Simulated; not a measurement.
# Rb2TeCl6, a composed functional: a self-consistent calculation at fixed positions

Program: an electronic-structure code (development build), plane waves with its own PAW datasets. The cell matches entry 1010397 of the Crystallography Open Database, at 0.983 times its volume per atom.

## Input

Lengths are in Å, energies in eV and positions fractional. Keys for the starting density, mixing and convergence are left out.

```yaml
crystal:
  lattice:
    - [0.0, 5.080922, 5.080922]
    - [5.080922, 0.0, 5.080922]
    - [5.080922, 5.080922, 0.0]
  atoms:
    - { symbol: Rb, position: [0.25, 0.25, 0.25] }
    - { symbol: Rb, position: [0.75, 0.75, 0.75] }
    - { symbol: Te, position: [0.0, 0.0, 0.0] }
    - { symbol: Cl, position: [0.76, 0.24, 0.24] }
    - { symbol: Cl, position: [0.24, 0.76, 0.24] }
    - { symbol: Cl, position: [0.24, 0.76, 0.76] }
    - { symbol: Cl, position: [0.76, 0.24, 0.76] }
    - { symbol: Cl, position: [0.24, 0.24, 0.76] }
    - { symbol: Cl, position: [0.76, 0.76, 0.24] }
kpoints:
  mp_grid: { grid: [3, 3, 3], shift: [0.0, 0.0, 0.0] }
magnetization:
  spin_polarized: false
scf:
  occupations: { method: fermi_dirac, width: 0.038 }
  lower_state_search: "off"
hamiltonian:
  pseudopotentials: { kind: paw }
  xc: { exchange: { rpw86: 0.2, b88: 0.8 }, correlation: pbe }
basis:
  ecutwfc: 420
```

## Result

- Free energy: -20101.5681 eV per cell, -2233.5076 eV per atom (its zero depends on the PAW datasets)
- Energy extrapolated to zero smearing: -20101.5681 eV per cell
- Valence electrons: 76
- k-points at the start of the run: 4
- Spin: not polarised

Electrons near each atom are the smooth valence density's integral over a sphere (radii in Å: Rb 1.40, Te 1.40, Cl 1.28). The spheres may overlap, only waves up to 11 Å⁻¹ are summed, and the values aren't ionic charges.

| Atom | Electrons |
|---|---|
| Rb 1 | 7.44 |
| Rb 2 | 7.44 |
| Te 3 | 14.12 |
| Cl 4 | 6.25 |
| Cl 5 | 6.25 |
| Cl 6 | 6.25 |
| Cl 7 | 6.25 |
| Cl 8 | 6.25 |
| Cl 9 | 6.25 |

Long-wave Fourier components of the smooth valence density, as its integral over the cell times exp(-iG·r), in electrons:

| h k l | d, Å | Re | Im |
|---|---|---|---|
| 0 0 1 | 5.867 | 15.5 | 0.00 |
| 0 1 0 | 5.867 | 15.5 | 0.00 |
| 1 0 0 | 5.867 | 15.5 | 0.00 |
| 1 1 1 | 5.867 | 15.5 | 0.00 |
| 0 1 1 | 5.081 | 10.8 | 0.00 |
| 1 0 1 | 5.081 | 10.8 | 0.00 |
| 1 1 0 | 5.081 | 10.8 | 0.00 |
| 0 1 -1 | 3.593 | 12.0 | 0.00 |
| 1 0 -1 | 3.593 | 12.0 | 0.00 |
| 1 1 2 | 3.593 | 12.0 | 0.00 |
| 1 2 1 | 3.593 | 12.0 | 0.00 |
| 1 -1 0 | 3.593 | 12.0 | 0.00 |
| 2 1 1 | 3.593 | 12.0 | 0.00 |
| 0 1 2 | 3.064 | 8.92 | 0.00 |

This state isn't known to be the ground state.
